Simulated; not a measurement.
# Rh16Ti16, PBE: a self-consistent calculation at fixed positions

Program: an electronic-structure code (development build), plane waves with its own PAW datasets. The cell is strained, with displaced atoms. It was generated, and needn't be a real material.

## Input

Lengths are in Å, energies in eV and positions fractional. Keys for the starting density, mixing and convergence are left out.

```yaml
crystal:
  lattice:
    - [8.346318, 4.130216, 3.272949]
    - [-8.192086, 3.980325, 3.075656]
    - [0.079286, -0.087946, 6.458027]
  atoms:
    - { symbol: Rh, position: [0.996037, 0.000891, 0.025655] }
    - { symbol: Rh, position: [0.000831, 0.010033, 0.48415] }
    - { symbol: Rh, position: [0.512428, 0.51926, 0.983527] }
    - { symbol: Rh, position: [0.500402, 0.499578, 0.508945] }
    - { symbol: Rh, position: [0.744996, 0.244684, 0.011624] }
    - { symbol: Rh, position: [0.743681, 0.242392, 0.519598] }
    - { symbol: Rh, position: [0.268012, 0.753101, 0.97801] }
    - { symbol: Rh, position: [0.246766, 0.749427, 0.500383] }
    - { symbol: Ti, position: [0.274336, 0.261256, 0.975284] }
    - { symbol: Ti, position: [0.255953, 0.243011, 0.500132] }
    - { symbol: Ti, position: [0.758155, 0.759709, 0.984136] }
    - { symbol: Ti, position: [0.747995, 0.755457, 0.500263] }
    - { symbol: Ti, position: [0.503392, 0.006845, 0.992811] }
    - { symbol: Ti, position: [0.516734, 0.019417, 0.492091] }
    - { symbol: Ti, position: [0.975587, 0.492449, 0.011045] }
    - { symbol: Ti, position: [0.981874, 0.491411, 0.509398] }
    - { symbol: Ti, position: [0.623041, 0.382012, 0.220812] }
    - { symbol: Ti, position: [0.611881, 0.363617, 0.769555] }
    - { symbol: Ti, position: [0.126853, 0.875742, 0.243966] }
    - { symbol: Ti, position: [0.140328, 0.878658, 0.743504] }
    - { symbol: Ti, position: [0.861296, 0.117573, 0.248587] }
    - { symbol: Ti, position: [0.8736, 0.129928, 0.757953] }
    - { symbol: Ti, position: [0.350458, 0.590622, 0.287702] }
    - { symbol: Ti, position: [0.39011, 0.634129, 0.7238] }
    - { symbol: Rh, position: [0.382516, 0.107054, 0.251836] }
    - { symbol: Rh, position: [0.360719, 0.131799, 0.729105] }
    - { symbol: Rh, position: [0.878611, 0.632107, 0.243527] }
    - { symbol: Rh, position: [0.852296, 0.614882, 0.75986] }
    - { symbol: Rh, position: [0.116869, 0.369256, 0.245097] }
    - { symbol: Rh, position: [0.134867, 0.371959, 0.738037] }
    - { symbol: Rh, position: [0.601158, 0.86237, 0.269742] }
    - { symbol: Rh, position: [0.637555, 0.885378, 0.731025] }
kpoints:
  mp_grid: { grid: [3, 3, 4], shift: [0.0, 0.0, 0.0] }
magnetization:
  spin_polarized: false
scf:
  occupations: { method: methfessel_paxton, width: 0.0501 }
  lower_state_search: "off"
hamiltonian:
  pseudopotentials: { kind: paw }
  xc: pbe
basis:
  ecutwfc: 420
```

## Result

- Free energy: -142458.8643 eV per cell, -4451.8395 eV per atom (its zero depends on the PAW datasets)
- Energy extrapolated to zero smearing: -142458.8645 eV per cell
- Valence electrons: 464
- k-points at the start of the run: 19
- Spin: not polarised

Electrons near each atom are the smooth valence density's integral over a sphere (radii in Å: Rh 1.40, Ti 1.40). The spheres may overlap, only waves up to 11 Å⁻¹ are summed, and the values aren't ionic charges.

| Atom | Electrons |
|---|---|
| Rh 1 | 16.61 |
| Rh 2 | 16.54 |
| Rh 3 | 16.69 |
| Rh 4 | 16.70 |
| Rh 5 | 16.76 |
| Rh 6 | 16.69 |
| Rh 7 | 16.49 |
| Rh 8 | 16.55 |
| Ti 9 | 11.41 |
| Ti 10 | 11.43 |
| Ti 11 | 11.28 |
| Ti 12 | 11.49 |
| Ti 13 | 11.43 |
| Ti 14 | 11.51 |
| Ti 15 | 11.26 |
| Ti 16 | 11.27 |
| Ti 17 | 11.45 |
| Ti 18 | 11.42 |
| Ti 19 | 11.27 |
| Ti 20 | 11.34 |
| Ti 21 | 11.45 |
| Ti 22 | 11.33 |
| Ti 23 | 11.39 |
| Ti 24 | 11.47 |
| Rh 25 | 16.74 |
| Rh 26 | 16.77 |
| Rh 27 | 16.55 |
| Rh 28 | 16.67 |
| Rh 29 | 16.49 |
| Rh 30 | 16.63 |
| Rh 31 | 16.65 |
| Rh 32 | 16.65 |

Long-wave Fourier components of the smooth valence density, as its integral over the cell times exp(-iG·r), in electrons:

| h k l | d, Å | Re | Im |
|---|---|---|---|
| 1 -1 0 | 8.266 | 1.43 | 0.24 |
| 1 0 0 | 7.398 | -7.74 | 4.64 |
| 0 1 0 | 7.288 | 2.75 | -3.66 |
| 1 0 1 | 6.064 | 3.22 | -0.47 |
| 0 1 1 | 5.963 | -1.60 | -6.89 |
| 0 0 1 | 5.139 | -5.52 | 3.74 |
| 1 1 1 | 5.005 | 6.30 | -3.57 |
| 2 -1 0 | 4.613 | 0.69 | -1.82 |
| 1 -2 0 | 4.534 | -4.29 | -2.17 |
| 1 -1 1 | 4.380 | -0.49 | -4.01 |
| 1 -1 -1 | 4.349 | -0.19 | -13.0 |
| 2 0 1 | 4.340 | 1.21 | -12.4 |
| 2 -1 1 | 4.243 | 6.53 | -5.16 |
| 0 2 1 | 4.225 | 0.28 | -5.76 |

This state isn't known to be the ground state.
